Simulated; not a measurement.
# Cu5Y, PBE0: a self-consistent calculation at fixed positions

Program: an electronic-structure code (development build), plane waves with its own PAW datasets. The cell is strained, with displaced atoms. It was generated, and needn't be a real material.

## Input

Lengths are in Å, energies in eV and positions fractional. Keys for the starting density, mixing and convergence are left out.

```yaml
crystal:
  lattice:
    - [4.771664, 0.12076, -0.015256]
    - [-2.281251, 3.950512, 0.085819]
    - [-0.012488, 0.073907, 4.231544]
  atoms:
    - { symbol: Cu, position: [0.505619, 0.988329, 0.498137], spin: 1.0 }
    - { symbol: Cu, position: [0.501021, 0.49544, 0.504535], spin: 1.0 }
    - { symbol: Cu, position: [0.006877, 0.503739, 0.503196], spin: 1.0 }
    - { symbol: Cu, position: [0.348402, 0.671581, 0.987496], spin: 1.0 }
    - { symbol: Cu, position: [0.661851, 0.343066, 0.99192], spin: 1.0 }
    - { symbol: "Y", position: [0.002281, 0.002402, 0.99544] }
kpoints:
  mp_grid: { grid: [3, 3, 3], shift: [0, 0, 0] }
magnetization:
  spin_polarized: true
scf:
  occupations: { method: fermi_dirac }
hamiltonian:
  pseudopotentials: { kind: paw }
  xc: pbe0
basis:
  ecutwfc: 420
```

## Result

The hybrid ran on the mesh above. Its free energy and density were then corrected to a 4×5×4 mesh, by adding the change that a PBE run showed between the two meshes.

- Free energy: -36972.3649 eV per cell, -6162.0608 eV per atom (its zero depends on the PAW datasets)
- Valence electrons: 106
- k-points at the start of the run: 14
- Spin: collinear
- Total spin moment of the cell: about 0.6 μB

Electrons near each atom are the smooth valence density's integral over a sphere (radii in Å: Cu 1.40, Y 1.40). The spheres may overlap, only waves up to 11 Å⁻¹ are summed, and the values aren't ionic charges. The spin moments are the program's own, from other spheres that don't overlap.

| Atom | Electrons | Spin moment, μB |
|---|---|---|
| Cu 1 | 19.06 | 0.03 |
| Cu 2 | 19.09 | 0.05 |
| Cu 3 | 18.93 | 0.06 |
| Cu 4 | 19.03 | 0.03 |
| Cu 5 | 19.00 | 0.03 |
| Y 6 | 8.98 | 0.07 |

Long-wave Fourier components of the smooth valence density, as its integral over the cell times exp(-iG·r), in electrons:

| h k l | d, Å | Re | Im |
|---|---|---|---|
| 0 0 1 | 4.229 | -9.33 | 2.95 |
| 1 0 0 | 4.192 | -27.5 | 0.46 |
| 1 -1 0 | 4.007 | -23.3 | 1.33 |
| 0 1 0 | 4.005 | -26.1 | 1.77 |
| 1 0 1 | 2.997 | 4.02 | -0.36 |
| 0 1 1 | 2.963 | 4.44 | -2.10 |
| 1 0 -1 | 2.958 | 3.32 | 1.34 |
| 1 -1 -1 | 2.946 | 7.37 | -1.17 |
| 1 -1 1 | 2.873 | 6.55 | -1.90 |
| 0 1 -1 | 2.855 | 4.96 | 1.26 |
| 2 -1 0 | 2.383 | 16.3 | -1.03 |
| 1 1 0 | 2.382 | 16.6 | -1.47 |
| 1 -2 0 | 2.280 | 16.2 | 4.66 |
| 0 0 2 | 2.115 | 62.3 | 2.36 |

This state isn't known to be the ground state.
